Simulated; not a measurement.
# CoBaTb2O5, a composed functional: a self-consistent calculation at fixed positions

Program: an electronic-structure code (development build), plane waves with its own PAW datasets. The cell is a known structure type with other elements put in, then strained and with its atoms displaced. It was generated, and needn't be a real material.

## Input

Lengths are in Å, energies in eV and positions fractional. Keys for the starting density, mixing and convergence are left out.

```yaml
crystal:
  lattice:
    - [0.028999, 5.904512, -0.052076]
    - [3.840089, 0.018915, -0.041421]
    - [1.996994, 3.012923, -5.687622]
  atoms:
    - { symbol: Co, position: [0.497131, 0.492334, 0.996747] }
    - { symbol: Ba, position: [0.999268, 0.003005, 0.002772] }
    - { symbol: Tb, position: [0.701939, 0.188892, 0.599435] }
    - { symbol: Tb, position: [0.296094, 0.799442, 0.410194] }
    - { symbol: O, position: [0.095667, 0.34276, 0.339884] }
    - { symbol: O, position: [0.570529, 0.326976, 0.345228] }
    - { symbol: O, position: [0.909648, 0.67268, 0.657855] }
    - { symbol: O, position: [0.436477, 0.664297, 0.652372] }
    - { symbol: O, position: [0.496661, 0.99672, 0.998309] }
kpoints:
  mp_grid: { grid: [4, 5, 3], shift: [0.5, 0.5, 0.0] }
magnetization:
  spin_polarized: false
scf:
  occupations: { method: fermi_dirac, width: 0.0866 }
  lower_state_search: "off"
hamiltonian:
  pseudopotentials: { kind: paw }
  xc:
    exchange: { pbe: { weight: 1.0, kappa: 1.172, mu: 0.1554 } }
    correlation: pbe
basis:
  ecutwfc: 420
```

## Result

- Free energy: -33540.9448 eV per cell, -3726.7716 eV per atom (its zero depends on the PAW datasets)
- Energy extrapolated to zero smearing: -33540.3218 eV per cell
- Valence electrons: 95
- k-points at the start of the run: 30
- Spin: not polarised

Electrons near each atom are the smooth valence density's integral over a sphere (radii in Å: Co 1.39, Ba 1.40, Tb 1.40, O 0.95). The spheres may overlap, only waves up to 11 Å⁻¹ are summed, and the values aren't ionic charges.

| Atom | Electrons |
|---|---|
| Co 1 | 16.75 |
| Ba 2 | 7.33 |
| Tb 3 | 17.22 |
| Tb 4 | 17.25 |
| O 5 | 5.62 |
| O 6 | 5.62 |
| O 7 | 5.64 |
| O 8 | 5.63 |
| O 9 | 5.71 |

Long-wave Fourier components of the smooth valence density, as its integral over the cell times exp(-iG·r), in electrons:

| h k l | d, Å | Re | Im |
|---|---|---|---|
| 0 0 1 | 5.639 | -11.1 | 0.95 |
| 1 0 1 | 5.269 | -23.9 | -0.67 |
| 1 0 0 | 5.193 | -24.1 | -0.34 |
| 0 1 1 | 3.659 | -6.45 | -0.87 |
| 0 1 0 | 3.611 | -5.10 | -0.21 |
| 1 1 1 | 3.233 | -11.1 | 0.39 |
| 1 -1 0 | 3.205 | -11.1 | 0.41 |
| 1 0 2 | 3.197 | 6.14 | -2.12 |
| 1 0 -1 | 3.146 | 6.82 | 0.70 |
| 2 0 1 | 2.952 | 25.3 | 1.05 |
| 1 1 2 | 2.839 | 29.4 | 0.05 |
| 0 0 2 | 2.820 | 21.0 | -0.10 |
| 1 -1 -1 | 2.796 | 28.8 | -1.02 |
| 1 -1 1 | 2.776 | 27.7 | -0.62 |

This state isn't known to be the ground state.
